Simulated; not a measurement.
# Cu4S8Tm4, a composed functional: a self-consistent calculation at fixed positions

Program: an electronic-structure code (development build), plane waves with its own PAW datasets. The cell is a slab in vacuum. It was generated, and needn't be a real material.

## Input

Lengths are in Å, energies in eV and positions fractional. Keys for the starting density, mixing and convergence are left out.

```yaml
crystal:
  lattice:
    - [15.139789, 0.0, 0.0]
    - [-0.095263, -3.994254, 0.0]
    - [0.0, 0.0, 17.278161]
  atoms:
    - { symbol: Cu, position: [0.755128, 0.149037, 0.292105] }
    - { symbol: Cu, position: [0.954477, 0.742336, 0.023462] }
    - { symbol: Cu, position: [0.083225, 0.203153, 0.036823] }
    - { symbol: Cu, position: [0.487101, 0.746772, 0.093782] }
    - { symbol: S, position: [0.593597, 0.241268, 0.105935] }
    - { symbol: S, position: [0.035016, 0.677949, 0.122241] }
    - { symbol: S, position: [0.197371, 0.154445, 0.266803] }
    - { symbol: S, position: [0.627732, 0.645034, 0.274281] }
    - { symbol: S, position: [0.812418, 0.196515, 0.196385] }
    - { symbol: S, position: [0.802296, 0.806373, 0.028298] }
    - { symbol: S, position: [0.249421, 0.231322, 0.044305] }
    - { symbol: S, position: [0.398488, 0.68558, 0.171969] }
    - { symbol: Tm, position: [0.997092, 0.195307, 0.241874] }
    - { symbol: Tm, position: [0.729448, 0.689583, 0.139113] }
    - { symbol: Tm, position: [0.500548, 0.160012, 0.251237] }
    - { symbol: Tm, position: [0.227519, 0.718143, 0.160912] }
kpoints:
  mp_grid: { grid: [2, 5, 1], shift: [0.5, 0.5, 0.0] }
magnetization:
  spin_polarized: false
scf:
  occupations: { method: fermi_dirac }
  lower_state_search: standard
hamiltonian:
  pseudopotentials: { kind: paw }
  xc: { exchange: r2scan, correlation: pbesol }
basis:
  ecutwfc: 500
```

## Result

- Free energy: -85556.3420 eV per cell, -5347.2714 eV per atom (its zero depends on the PAW datasets)
- Energy extrapolated to zero smearing: -85555.6828 eV per cell
- Valence electrons: 216
- k-points at the start of the run: 5
- Spin: not polarised

Electrons near each atom are the smooth valence density's integral over a sphere (radii in Å: Cu 1.40, S 1.32, Tm 1.40). The spheres may overlap, only waves up to 11 Å⁻¹ are summed, and the values aren't ionic charges.

| Atom | Electrons |
|---|---|
| Cu 1 | 18.73 |
| Cu 2 | 18.47 |
| Cu 3 | 18.15 |
| Cu 4 | 18.69 |
| S 5 | 5.32 |
| S 6 | 5.49 |
| S 7 | 5.29 |
| S 8 | 5.33 |
| S 9 | 5.95 |
| S 10 | 5.41 |
| S 11 | 5.18 |
| S 12 | 5.78 |
| Tm 13 | 20.72 |
| Tm 14 | 21.07 |
| Tm 15 | 20.71 |
| Tm 16 | 20.75 |

Long-wave Fourier components of the smooth valence density, as the integral over the cell of the density times exp(-iG·r), in electrons:

| h k l | d, Å | Re | Im |
|---|---|---|---|
| 0 0 1 | 17.278 | 98.9 | -150 |
| 1 0 0 | 15.136 | 14.4 | 15.8 |
| 1 0 1 | 11.385 | 35.4 | -0.05 |
| 1 0 -1 | 11.385 | 4.37 | -11.7 |
| 0 0 2 | 8.639 | -37.9 | -84.7 |
| 2 0 0 | 7.568 | 15.4 | -16.4 |
| 1 0 2 | 7.503 | 15.8 | -11.9 |
| 1 0 -2 | 7.503 | 36.0 | -16.6 |
| 2 0 1 | 6.932 | 3.47 | -8.86 |
| 2 0 -1 | 6.932 | 28.4 | -5.60 |
| 0 0 3 | 5.759 | -5.31 | 2.49 |
| 2 0 2 | 5.692 | 4.89 | 1.73 |
| 2 0 -2 | 5.692 | 22.8 | 3.14 |
| 1 0 3 | 5.383 | 17.1 | 11.8 |

This state isn't known to be the ground state. Spin polarisation was switched off, and a magnetic state may lie much lower.
